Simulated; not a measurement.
# Eu2Ag2S2F2, a composed functional: a self-consistent calculation at fixed positions

Program: an electronic-structure code (development build), plane waves with its own PAW datasets. The cell is a known structure type with other elements put in, at an estimated volume. It was generated, and needn't be a real material.

## Input

Lengths are in Å, energies in eV and positions fractional. Keys for the starting density, mixing and convergence are left out.

```yaml
crystal:
  lattice:
    - [4.0853576, 0.0, 0.0]
    - [0.0, 4.0853576, 0.0]
    - [0.0, 0.0, 9.0653842]
  atoms:
    - { symbol: Eu, position: [0.25, 0.25, 0.34758] }
    - { symbol: Eu, position: [0.75, 0.75, 0.65242] }
    - { symbol: Ag, position: [0.75, 0.25, 0.0] }
    - { symbol: Ag, position: [0.25, 0.75, 0.0] }
    - { symbol: S, position: [0.75, 0.75, 0.1968] }
    - { symbol: S, position: [0.25, 0.25, 0.8032] }
    - { symbol: F, position: [0.75, 0.25, 0.5] }
    - { symbol: F, position: [0.25, 0.75, 0.5] }
kpoints:
  mp_grid: { grid: [5, 5, 2], shift: [0.5, 0.5, 0.0] }
magnetization:
  spin_polarized: false
scf:
  occupations: { method: fermi_dirac, width: 0.0102 }
  lower_state_search: "off"
hamiltonian:
  pseudopotentials: { kind: paw }
  xc: { exchange: rpw86, correlation: pbe }
basis:
  ecutwfc: 420
```

## Result

- Free energy: -36390.6081 eV per cell, -4548.8260 eV per atom (its zero depends on the PAW datasets)
- Energy extrapolated to zero smearing: -36390.5995 eV per cell
- Valence electrons: 98
- k-points at the start of the run: 12
- Spin: not polarised

Electrons near each atom are the smooth valence density's integral over a sphere (radii in Å: Eu 1.40, Ag 1.40, S 1.32, F 0.96). The spheres may overlap, only waves up to 11 Å⁻¹ are summed, and the values aren't ionic charges.

| Atom | Electrons |
|---|---|
| Eu 1 | 14.70 |
| Eu 2 | 14.70 |
| Ag 3 | 18.05 |
| Ag 4 | 18.05 |
| S 5 | 5.31 |
| S 6 | 5.31 |
| F 7 | 6.73 |
| F 8 | 6.73 |

Long-wave Fourier components of the smooth valence density, as its integral over the cell times exp(-iG·r), in electrons:

| h k l | d, Å | Re | Im |
|---|---|---|---|
| 0 0 1 | 9.065 | 8.14 | 0.00 |
| 0 0 2 | 4.533 | 28.5 | 0.00 |
| 0 1 1 | 3.725 | -11.8 | 0.00 |
| 0 1 -1 | 3.725 | 11.8 | 0.00 |
| 1 0 1 | 3.725 | -11.8 | 0.00 |
| 1 0 -1 | 3.725 | 11.8 | 0.00 |
| 0 1 2 | 3.035 | 21.7 | 0.00 |
| 0 1 -2 | 3.035 | -21.7 | 0.00 |
| 1 0 2 | 3.035 | 21.7 | 0.00 |
| 1 0 -2 | 3.035 | -21.7 | 0.00 |
| 0 0 3 | 3.022 | 28.8 | 0.00 |
| 1 1 0 | 2.889 | 11.7 | 0.00 |
| 1 -1 0 | 2.889 | -11.7 | 0.00 |
| 1 1 1 | 2.752 | 22.1 | 0.00 |

A later search on this cell and these settings reached a state 41 meV per atom lower, so the state above isn't the ground state.
